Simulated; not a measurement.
# CdF2, PBE: a self-consistent calculation at fixed positions

Program: an electronic-structure code (development build), plane waves with its own PAW datasets. The cell is a slab in vacuum. It was generated, and needn't be a real material.

## Input

Lengths are in Å, energies in eV and positions fractional. Keys for the starting density, mixing and convergence are left out.

```yaml
crystal:
  lattice:
    - [3.814616, 0.0, 0.0]
    - [0.044022, -5.324169, 0.0]
    - [0.0, 0.0, 17.01702057]
  atoms:
    - { symbol: Cd, position: [0.249596, 0.255304, 0.49914119] }
    - { symbol: F, position: [0.748434, 0.499651, 0.50085881] }
    - { symbol: F, position: [0.752811, 0.990896, 0.49933528] }
kpoints:
  mp_grid: { grid: [5, 4, 1], shift: [0.0, 0.0, 0.0] }
magnetization:
  spin_polarized: false
scf:
  occupations: { method: fermi_dirac }
hamiltonian:
  pseudopotentials: { kind: paw }
  xc: pbe
basis:
  ecutwfc: 420
```

## Result

- Free energy: -9870.4856 eV per cell, -3290.1619 eV per atom (its zero depends on the PAW datasets)
- Energy extrapolated to zero smearing: -9870.4856 eV per cell
- Valence electrons: 34
- k-points at the start of the run: 11
- Spin: not polarised

Electrons near each atom are the smooth valence density's integral over a sphere (radii in Å: Cd 1.40, F 0.96). The spheres may overlap, only waves up to 11 Å⁻¹ are summed, and the values aren't ionic charges.

| Atom | Electrons |
|---|---|
| Cd 1 | 18.35 |
| F 2 | 6.61 |
| F 3 | 6.59 |

Long-wave Fourier components of the smooth valence density, as its integral over the cell times exp(-iG·r), in electrons:

| h k l | d, Å | Re | Im |
|---|---|---|---|
| 0 0 1 | 17.017 | -33.6 | -0.09 |
| 0 0 2 | 8.508 | 32.5 | 0.18 |
| 0 0 3 | 5.672 | -30.8 | -0.26 |
| 0 1 0 | 5.324 | -0.56 | -16.5 |
| 0 1 1 | 5.081 | 0.46 | 16.3 |
| 0 1 -1 | 5.081 | 0.64 | 16.4 |
| 0 1 2 | 4.513 | -0.36 | -15.7 |
| 0 1 -2 | 4.513 | -0.71 | -16.0 |
| 0 0 4 | 4.254 | 28.6 | 0.32 |
| 0 1 3 | 3.882 | 0.27 | 14.9 |
| 0 1 -3 | 3.882 | 0.76 | 15.2 |
| 1 0 0 | 3.814 | 0.09 | -2.77 |
| 1 0 1 | 3.722 | -0.17 | 2.75 |
| 1 0 -1 | 3.722 | 0.00 | 2.75 |

This state isn't known to be the ground state.
